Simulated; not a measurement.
# AgYb, LDA: a self-consistent calculation at fixed positions

Program: an electronic-structure code (development build), plane waves with its own PAW datasets. The cell matches entry 2310067 of the Crystallography Open Database, at 0.990 times its volume per atom.

## Input

Lengths are in Å, energies in eV and positions fractional. Keys for the starting density, mixing and convergence are left out.

```yaml
crystal:
  lattice:
    - [3.666431, 0.0, 0.0]
    - [0.0, 3.666431, 0.0]
    - [0.0, 0.0, 3.666431]
  atoms:
    - { symbol: Ag, position: [0.0, 0.0, 0.0] }
    - { symbol: Yb, position: [0.5, 0.5, 0.5] }
kpoints:
  mp_grid: { grid: [5, 5, 5], shift: [0.0, 0.0, 0.0] }
magnetization:
  spin_polarized: false
scf:
  occupations: { method: fermi_dirac, width: 0.1276 }
  lower_state_search: "off"
hamiltonian:
  pseudopotentials: { kind: paw }
  xc: lda
basis:
  ecutwfc: 420
```

## Result

- Free energy: -21019.4745 eV per cell, -10509.7372 eV per atom (its zero depends on the PAW datasets)
- Energy extrapolated to zero smearing: -21019.3777 eV per cell
- Valence electrons: 43
- k-points at the start of the run: 10
- Spin: not polarised

Electrons near each atom are the smooth valence density's integral over a sphere (radii in Å: Ag 1.40, Yb 1.40). The spheres may overlap, only waves up to 11 Å⁻¹ are summed, and the values aren't ionic charges.

| Atom | Electrons |
|---|---|
| Ag 1 | 18.07 |
| Yb 2 | 22.01 |

Long-wave Fourier components of the smooth valence density, as its integral over the cell times exp(-iG·r), in electrons:

| h k l | d, Å | Re | Im |
|---|---|---|---|
| 0 0 1 | 3.666 | -3.88 | 0.00 |
| 0 1 0 | 3.666 | -3.88 | 0.00 |
| 1 0 0 | 3.666 | -3.88 | 0.00 |
| 0 1 1 | 2.593 | 26.1 | 0.00 |
| 0 1 -1 | 2.593 | 26.1 | 0.00 |
| 1 0 1 | 2.593 | 26.1 | 0.00 |
| 1 0 -1 | 2.593 | 26.1 | 0.00 |
| 1 1 0 | 2.593 | 26.1 | 0.00 |
| 1 -1 0 | 2.593 | 26.1 | 0.00 |
| 1 1 1 | 2.117 | -3.77 | 0.00 |
| 1 1 -1 | 2.117 | -3.77 | 0.00 |
| 1 -1 1 | 2.117 | -3.77 | 0.00 |
| 1 -1 -1 | 2.117 | -3.77 | 0.00 |
| 0 0 2 | 1.833 | 18.1 | 0.00 |

This state isn't known to be the ground state.
